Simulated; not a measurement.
# Ag3IS, r2SCAN: a self-consistent calculation at fixed positions

Program: an electronic-structure code (development build), plane waves with its own PAW datasets. The cell matches entry 2107121 of the Crystallography Open Database, at 0.998 times its volume per atom.

## Input

Lengths are in Å, energies in eV and positions fractional. Keys for the starting density, mixing and convergence are left out.

```yaml
crystal:
  lattice:
    - [4.8780809, 0.0, 0.0]
    - [0.0, 4.8780809, 0.0]
    - [0.0, 0.0, 4.8780809]
  atoms:
    - { symbol: Ag, position: [0.515, 0.399, 0.016] }
    - { symbol: Ag, position: [0.016, 0.515, 0.399] }
    - { symbol: Ag, position: [0.399, 0.016, 0.515] }
    - { symbol: I, position: [0.0, 0.0, 0.0] }
    - { symbol: S, position: [0.536, 0.536, 0.536] }
kpoints:
  mp_grid: { grid: [4, 4, 4], shift: [0.0, 0.0, 0.0] }
magnetization:
  spin_polarized: false
scf:
  occupations: { method: gaussian, width: 0.0122 }
  lower_state_search: "off"
hamiltonian:
  pseudopotentials: { kind: paw }
  xc: r2scan
basis:
  ecutwfc: 500
```

## Result

- Free energy: -31246.4414 eV per cell, -6249.2883 eV per atom (its zero depends on the PAW datasets)
- Energy extrapolated to zero smearing: -31246.4414 eV per cell
- Valence electrons: 80
- k-points at the start of the run: 14
- Spin: not polarised

Electrons near each atom are the smooth valence density's integral over a sphere (radii in Å: Ag 1.40, I 1.40, S 1.32). The spheres may overlap, only waves up to 11 Å⁻¹ are summed, and the values aren't ionic charges.

| Atom | Electrons |
|---|---|
| Ag 1 | 18.00 |
| Ag 2 | 18.00 |
| Ag 3 | 18.00 |
| I 4 | 15.10 |
| S 5 | 5.48 |

Long-wave Fourier components of the smooth valence density, as its integral over the cell times exp(-iG·r), in electrons:

| h k l | d, Å | Re | Im |
|---|---|---|---|
| 0 0 1 | 4.878 | -3.57 | -8.60 |
| 0 1 0 | 4.878 | -3.57 | -8.60 |
| 1 0 0 | 4.878 | -3.57 | -8.60 |
| 0 1 1 | 3.449 | 0.58 | 1.32 |
| 0 1 -1 | 3.449 | 0.74 | -18.4 |
| 1 0 1 | 3.449 | 0.58 | 1.32 |
| 1 0 -1 | 3.449 | 0.74 | 18.4 |
| 1 1 0 | 3.449 | 0.58 | 1.32 |
| 1 -1 0 | 3.449 | 0.74 | -18.4 |
| 1 1 1 | 2.816 | 40.5 | 16.9 |
| 1 1 -1 | 2.816 | 34.9 | 5.93 |
| 1 -1 1 | 2.816 | 34.9 | 5.93 |
| 1 -1 -1 | 2.816 | 34.9 | -5.93 |
| 0 0 2 | 2.439 | 33.7 | 5.33 |

This state isn't known to be the ground state.
